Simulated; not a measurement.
# W2Li2O8Ru, r2SCAN: a self-consistent calculation at fixed positions

Program: an electronic-structure code (development build), plane waves with its own PAW datasets. The cell is a known structure type with other elements put in, at an estimated volume. It was generated, and needn't be a real material.

## Input

Lengths are in Å, energies in eV and positions fractional. Keys for the starting density, mixing and convergence are left out.

```yaml
crystal:
  lattice:
    - [4.9335, 0.0, 0.0]
    - [-2.420311, 5.085707, 0.0]
    - [0.151655, 2.197886, 5.442866]
  atoms:
    - { symbol: W, position: [0.2643, 0.5337, 0.6649] }
    - { symbol: W, position: [0.7357, 0.4663, 0.3351] }
    - { symbol: Li, position: [0.027, 0.072, 0.254] }
    - { symbol: Li, position: [0.973, 0.928, 0.746] }
    - { symbol: O, position: [0.9678, 0.2421, 0.9231] }
    - { symbol: O, position: [0.0322, 0.7579, 0.0769] }
    - { symbol: O, position: [0.5136, 0.7499, 0.81] }
    - { symbol: O, position: [0.4864, 0.2501, 0.19] }
    - { symbol: O, position: [0.5482, 0.7218, 0.3299] }
    - { symbol: O, position: [0.4518, 0.2782, 0.6701] }
    - { symbol: O, position: [0.0437, 0.7276, 0.543] }
    - { symbol: O, position: [0.9563, 0.2724, 0.457] }
    - { symbol: Ru, position: [0.5, 0.0, 0.0] }
kpoints:
  mp_grid: { grid: [4, 4, 4], shift: [0.0, 0.5, 0.0] }
magnetization:
  spin_polarized: false
scf:
  occupations: { method: fermi_dirac }
  lower_state_search: "off"
hamiltonian:
  pseudopotentials: { kind: paw }
  xc: r2scan
basis:
  ecutwfc: 500
```

## Result

- Free energy: -31650.6939 eV per cell, -2434.6688 eV per atom (its zero depends on the PAW datasets)
- Energy extrapolated to zero smearing: -31650.6901 eV per cell
- Valence electrons: 98
- k-points at the start of the run: 32
- Spin: not polarised

Electrons near each atom are the smooth valence density's integral over a sphere (radii in Å: W 1.40, Li 1.40, O 0.95, Ru 1.40). The spheres may overlap, only waves up to 11 Å⁻¹ are summed, and the values aren't ionic charges.

| Atom | Electrons |
|---|---|
| W 1 | 13.54 |
| W 2 | 13.54 |
| Li 3 | 3.45 |
| Li 4 | 3.45 |
| O 5 | 5.83 |
| O 6 | 5.83 |
| O 7 | 5.82 |
| O 8 | 5.82 |
| O 9 | 5.81 |
| O 10 | 5.81 |
| O 11 | 5.80 |
| O 12 | 5.80 |
| Ru 13 | 15.23 |

Long-wave Fourier components of the smooth valence density, as its integral over the cell times exp(-iG·r), in electrons:

| h k l | d, Å | Re | Im |
|---|---|---|---|
| 0 0 1 | 5.443 | 0.03 | 0.00 |
| 0 1 0 | 4.716 | -5.92 | 0.00 |
| 0 1 1 | 4.492 | 20.8 | 0.00 |
| 1 -1 0 | 4.371 | -10.5 | 0.00 |
| 1 0 0 | 4.369 | -9.61 | 0.00 |
| 1 0 1 | 3.787 | 5.64 | 0.00 |
| 1 -1 -1 | 3.694 | 7.62 | 0.00 |
| 1 -1 1 | 3.180 | -23.7 | 0.00 |
| 1 0 -1 | 3.123 | -22.5 | 0.00 |
| 0 1 -1 | 3.044 | 22.1 | 0.00 |
| 0 1 2 | 2.867 | 13.4 | 0.00 |
| 1 1 1 | 2.768 | -20.6 | 0.00 |
| 1 -2 -1 | 2.732 | -19.8 | 0.00 |
| 0 0 2 | 2.721 | 0.41 | 0.00 |

This state isn't known to be the ground state.
